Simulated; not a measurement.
# Pd2Tl4, PBE: a self-consistent calculation at fixed positions

Program: an electronic-structure code (development build), plane waves with its own PAW datasets. The cell matches entry 1524515 of the Crystallography Open Database, at 1.028 times its volume per atom.

## Input

Lengths are in Å, energies in eV and positions fractional. Keys for the starting density, mixing and convergence are left out.

```yaml
crystal:
  lattice:
    - [-3.386439, 3.386439, 2.900068]
    - [3.386439, -3.386439, 2.900068]
    - [3.386439, 3.386439, -2.900068]
  atoms:
    - { symbol: Pd, position: [0.25, 0.25, 0.0] }
    - { symbol: Pd, position: [0.75, 0.75, 0.0] }
    - { symbol: Tl, position: [0.6656, 0.1656, 0.8312] }
    - { symbol: Tl, position: [0.1656, 0.3344, 0.5] }
    - { symbol: Tl, position: [0.3344, 0.8344, 0.1688] }
    - { symbol: Tl, position: [0.8344, 0.6656, 0.5] }
kpoints:
  mp_grid: { grid: [4, 4, 4], shift: [0.0, 0.0, 0.0] }
magnetization:
  spin_polarized: false
scf:
  occupations: { method: fermi_dirac, width: 0.0447 }
  lower_state_search: "off"
hamiltonian:
  pseudopotentials: { kind: paw }
  xc: pbe
basis:
  ecutwfc: 420
```

## Result

- Free energy: -59722.8384 eV per cell, -9953.8064 eV per atom (its zero depends on the PAW datasets)
- Energy extrapolated to zero smearing: -59722.8114 eV per cell
- Valence electrons: 88
- k-points at the start of the run: 13
- Spin: not polarised

Electrons near each atom are the smooth valence density's integral over a sphere (radii in Å: Pd 1.40, Tl 1.40). The spheres may overlap, only waves up to 11 Å⁻¹ are summed, and the values aren't ionic charges.

| Atom | Electrons |
|---|---|
| Pd 1 | 17.26 |
| Pd 2 | 17.26 |
| Tl 3 | 11.31 |
| Tl 4 | 11.31 |
| Tl 5 | 11.31 |
| Tl 6 | 11.31 |

Long-wave Fourier components of the smooth valence density, as its integral over the cell times exp(-iG·r), in electrons:

| h k l | d, Å | Re | Im |
|---|---|---|---|
| 0 0 1 | 4.789 | 20.0 | 0.00 |
| 1 -1 0 | 4.789 | 20.0 | 0.00 |
| 1 -1 1 | 3.386 | 10.3 | 0.00 |
| 1 -1 -1 | 3.386 | 10.3 | 0.00 |
| 1 1 -1 | 2.900 | 3.85 | 0.00 |
| 0 1 1 | 2.685 | 18.3 | 0.00 |
| 0 1 -2 | 2.685 | -18.3 | 0.00 |
| 1 0 1 | 2.685 | -18.3 | 0.00 |
| 1 0 -2 | 2.685 | 18.3 | 0.00 |
| 1 -2 0 | 2.685 | -18.3 | 0.00 |
| 1 -2 1 | 2.685 | 18.3 | 0.00 |
| 2 -1 0 | 2.685 | 18.3 | 0.00 |
| 2 -1 -1 | 2.685 | -18.3 | 0.00 |
| 0 2 -1 | 2.481 | -25.1 | 0.00 |

This state isn't known to be the ground state.
